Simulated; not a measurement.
# FeF6Rb2Na, a composed functional: a self-consistent calculation at fixed positions

Program: an electronic-structure code (development build), plane waves with its own PAW datasets. The cell is strained, with displaced atoms. It was generated, and needn't be a real material.

## Input

Lengths are in Å, energies in eV and positions fractional. Keys for the starting density, mixing and convergence are left out.

```yaml
crystal:
  lattice:
    - [-0.003514, 4.190007, 4.104991]
    - [4.144808, -0.067953, 4.169429]
    - [4.131468, 4.241106, -0.054613]
  atoms:
    - { symbol: Fe, position: [0.993283, 0.997442, 0.983144] }
    - { symbol: F, position: [0.799294, 0.206435, 0.22528] }
    - { symbol: F, position: [0.228225, 0.761253, 0.241362] }
    - { symbol: F, position: [0.246203, 0.760794, 0.760205] }
    - { symbol: F, position: [0.796776, 0.22327, 0.760818] }
    - { symbol: F, position: [0.212764, 0.245626, 0.779689] }
    - { symbol: F, position: [0.769172, 0.780765, 0.241937] }
    - { symbol: Rb, position: [0.246593, 0.253095, 0.274386] }
    - { symbol: Rb, position: [0.77079, 0.7219, 0.770059] }
    - { symbol: Na, position: [0.48779, 0.526758, 0.470994] }
kpoints:
  mp_grid: { grid: [2, 2, 2], shift: [0, 0, 0] }
magnetization:
  spin_polarized: false
scf:
  occupations: { method: fermi_dirac, width: 0.0156 }
hamiltonian:
  pseudopotentials: { kind: paw }
  xc:
    exchange: hjs_pbesol
    correlation: pbesol
    exx: { coeff: 0.195, omega: 0.218 }
basis:
  ecutwfc: 420
```

## Result

The hybrid ran on the mesh above. Its free energy and density were then corrected to a 4×4×4 mesh, by adding the change that a PBEsol run showed between the two meshes.

- Free energy: -17213.4472 eV per cell, -1721.3447 eV per atom (its zero depends on the PAW datasets)
- Valence electrons: 85
- k-points at the start of the run: 8
- Spin: not polarised

Electrons near each atom are the smooth valence density's integral over a sphere (radii in Å: Fe 1.40, F 0.96, Rb 1.40, Na 1.40). The spheres may overlap, only waves up to 11 Å⁻¹ are summed, and the values aren't ionic charges.

| Atom | Electrons |
|---|---|
| Fe 1 | 16.68 |
| F 2 | 6.73 |
| F 3 | 6.72 |
| F 4 | 6.73 |
| F 5 | 6.76 |
| F 6 | 6.72 |
| F 7 | 6.74 |
| Rb 8 | 7.47 |
| Rb 9 | 7.48 |
| Na 10 | 8.52 |

Long-wave Fourier components of the smooth valence density, as its integral over the cell times exp(-iG·r), in electrons:

| h k l | d, Å | Re | Im |
|---|---|---|---|
| 0 1 0 | 4.886 | 9.85 | 1.63 |
| 0 0 1 | 4.865 | 9.44 | -0.03 |
| 1 0 0 | 4.788 | 13.9 | -0.57 |
| 1 1 1 | 4.783 | 11.7 | 1.08 |
| 1 0 1 | 4.248 | 21.6 | 5.78 |
| 1 1 0 | 4.163 | 21.7 | -0.76 |
| 0 1 1 | 4.140 | 21.7 | -0.79 |
| 0 1 -1 | 3.016 | 14.9 | -1.32 |
| 1 -1 0 | 2.971 | 16.1 | 6.23 |
| 1 1 2 | 2.959 | 14.5 | 0.86 |
| 1 2 1 | 2.939 | 15.7 | 2.02 |
| 2 1 1 | 2.932 | 15.7 | 2.08 |
| 1 0 -1 | 2.932 | 15.7 | -0.81 |
| 1 -1 1 | 2.575 | 4.35 | -1.39 |

This state isn't known to be the ground state.
